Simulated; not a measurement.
# F6TaSr2Ni, r2SCAN: a self-consistent calculation at fixed positions

Program: an electronic-structure code (development build), plane waves with its own PAW datasets. The cell is disordered. It was generated, and needn't be a real material.

## Input

Lengths are in Å, energies in eV and positions fractional. Keys for the starting density, mixing and convergence are left out.

```yaml
crystal:
  lattice:
    - [5.699594, -0.67227, 0.181948]
    - [0.285439, 4.598745, 0.710449]
    - [0.518182, -0.656116, 5.569103]
  atoms:
    - { symbol: F, position: [0.796024, 0.099571, 0.199625] }
    - { symbol: F, position: [0.019463, 0.257112, 0.303577] }
    - { symbol: F, position: [0.4344, 0.363746, 0.506826] }
    - { symbol: F, position: [0.723125, 0.342794, 0.500294] }
    - { symbol: F, position: [0.644535, 0.799268, 0.108495] }
    - { symbol: F, position: [0.915566, 0.09484, 0.916751] }
    - { symbol: Ta, position: [0.583644, 0.842232, 0.532641] }
    - { symbol: Sr, position: [0.130822, 0.768293, 0.165259] }
    - { symbol: Sr, position: [0.527401, 0.317779, 0.93672] }
    - { symbol: Ni, position: [0.142473, 0.085194, 0.60603] }
kpoints:
  mp_grid: { grid: [3, 4, 3], shift: [0.5, 0.5, 0.5] }
magnetization:
  spin_polarized: false
scf:
  occupations: { method: cold, width: 0.0204 }
  lower_state_search: "off"
hamiltonian:
  pseudopotentials: { kind: paw }
  xc: r2scan
basis:
  ecutwfc: 500
```

## Result

- Free energy: -27748.7389 eV per cell, -2774.8739 eV per atom (its zero depends on the PAW datasets)
- Energy extrapolated to zero smearing: -27748.7388 eV per cell
- Valence electrons: 93
- k-points at the start of the run: 18
- Spin: not polarised

Electrons near each atom are the smooth valence density's integral over a sphere (radii in Å: F 0.96, Ta 1.40, Sr 1.40, Ni 1.38). The spheres may overlap, only waves up to 11 Å⁻¹ are summed, and the values aren't ionic charges.

| Atom | Electrons |
|---|---|
| F 1 | 6.90 |
| F 2 | 6.80 |
| F 3 | 6.80 |
| F 4 | 6.80 |
| F 5 | 6.75 |
| F 6 | 6.79 |
| Ta 7 | 10.71 |
| Sr 8 | 8.03 |
| Sr 9 | 8.09 |
| Ni 10 | 17.45 |

Long-wave Fourier components of the smooth valence density, as its integral over the cell times exp(-iG·r), in electrons:

| h k l | d, Å | Re | Im |
|---|---|---|---|
| 1 0 0 | 5.679 | 1.98 | 5.83 |
| 0 0 1 | 5.572 | -14.7 | -4.16 |
| 0 1 0 | 4.651 | 21.2 | -17.2 |
| 1 0 1 | 4.286 | 11.8 | 4.45 |
| 1 0 -1 | 3.728 | -5.94 | 12.8 |
| 1 -1 0 | 3.701 | 16.4 | 7.96 |
| 0 1 1 | 3.659 | 4.95 | 13.6 |
| 1 1 0 | 3.503 | 13.9 | -11.7 |
| 0 1 -1 | 3.488 | -7.62 | 5.33 |
| 1 -1 1 | 3.159 | 3.88 | 17.0 |
| 1 1 1 | 3.144 | 11.6 | 17.5 |
| 1 -1 -1 | 3.012 | -18.2 | -6.20 |
| 2 0 0 | 2.840 | 4.42 | -20.7 |
| 1 1 -1 | 2.815 | -2.77 | 14.7 |

This state isn't known to be the ground state.
